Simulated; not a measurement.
# O10S2Al4, PBEsol: a self-consistent calculation at fixed positions

Program: an electronic-structure code (development build), plane waves with its own PAW datasets. The cell is a known structure type with other elements put in, at an estimated volume. It was generated, and needn't be a real material.

## Input

Lengths are in Å, energies in eV and positions fractional. Keys for the starting density, mixing and convergence are left out.

```yaml
crystal:
  lattice:
    - [0.0, 5.067947, 0.0]
    - [6.161652, -2.533974, 0.0]
    - [2.749956, 0.0, -5.667084]
  atoms:
    - { symbol: O, position: [0.2535, 0.0, 0.0] }
    - { symbol: O, position: [0.7465, 0.0, 0.0] }
    - { symbol: O, position: [0.715, 0.43, 0.7085] }
    - { symbol: O, position: [0.285, 0.57, 0.2915] }
    - { symbol: S, position: [0.8317, 0.6634, 0.6586] }
    - { symbol: S, position: [0.1683, 0.3366, 0.3414] }
    - { symbol: Al, position: [0.5255, 0.051, 0.7269] }
    - { symbol: Al, position: [0.4745, 0.949, 0.2731] }
    - { symbol: O, position: [0.1024, 0.2048, 0.5736] }
    - { symbol: O, position: [0.8976, 0.7952, 0.4264] }
    - { symbol: O, position: [0.0693, 0.712, 0.7526] }
    - { symbol: O, position: [0.3573, 0.288, 0.2474] }
    - { symbol: O, position: [0.9307, 0.288, 0.2474] }
    - { symbol: O, position: [0.6427, 0.712, 0.7526] }
    - { symbol: Al, position: [0.1473, 0.2946, 0.8913] }
    - { symbol: Al, position: [0.8527, 0.7054, 0.1087] }
kpoints:
  mp_grid: { grid: [4, 3, 3], shift: [0.0, 0.0, 0.5] }
magnetization:
  spin_polarized: false
scf:
  occupations: { method: cold, width: 0.0217 }
  lower_state_search: "off"
hamiltonian:
  pseudopotentials: { kind: paw }
  xc: pbesol
basis:
  ecutwfc: 420
```

## Result

- Free energy: -9464.4069 eV per cell, -591.5254 eV per atom (its zero depends on the PAW datasets)
- Energy extrapolated to zero smearing: -9464.4072 eV per cell
- Valence electrons: 84
- k-points at the start of the run: 19
- Spin: not polarised

Electrons near each atom are the smooth valence density's integral over a sphere (radii in Å: O 0.95, S 1.32, Al 1.40). The spheres may overlap, only waves up to 11 Å⁻¹ are summed, and the values aren't ionic charges.

| Atom | Electrons |
|---|---|
| O 1 | 5.70 |
| O 2 | 5.70 |
| O 3 | 6.21 |
| O 4 | 6.21 |
| S 5 | 13.71 |
| S 6 | 13.71 |
| Al 7 | 1.92 |
| Al 8 | 1.92 |
| O 9 | 6.21 |
| O 10 | 6.21 |
| O 11 | 6.21 |
| O 12 | 6.21 |
| O 13 | 6.21 |
| O 14 | 6.21 |
| Al 15 | 1.90 |
| Al 16 | 1.90 |

Long-wave Fourier components of the smooth valence density, as its integral over the cell times exp(-iG·r), in electrons:

| h k l | d, Å | Re | Im |
|---|---|---|---|
| 0 0 1 | 5.667 | -4.01 | 0.00 |
| 0 1 0 | 5.543 | -3.25 | 0.00 |
| 0 1 1 | 5.279 | -3.43 | 0.00 |
| 1 0 0 | 4.609 | 11.7 | 0.00 |
| 1 -1 0 | 4.609 | 11.7 | 0.00 |
| 1 0 1 | 3.943 | -22.1 | 0.00 |
| 1 -1 -1 | 3.943 | -22.1 | 0.00 |
| 0 1 -1 | 3.306 | 23.5 | 0.00 |
| 1 0 -1 | 3.295 | 6.29 | 0.00 |
| 1 -1 1 | 3.295 | 6.29 | 0.00 |
| 0 1 2 | 3.139 | 18.1 | 0.00 |
| 1 1 1 | 3.137 | 12.5 | 0.00 |
| 1 -2 -1 | 3.137 | 12.5 | 0.00 |
| 0 2 1 | 3.076 | 22.3 | 0.00 |

This state isn't known to be the ground state.
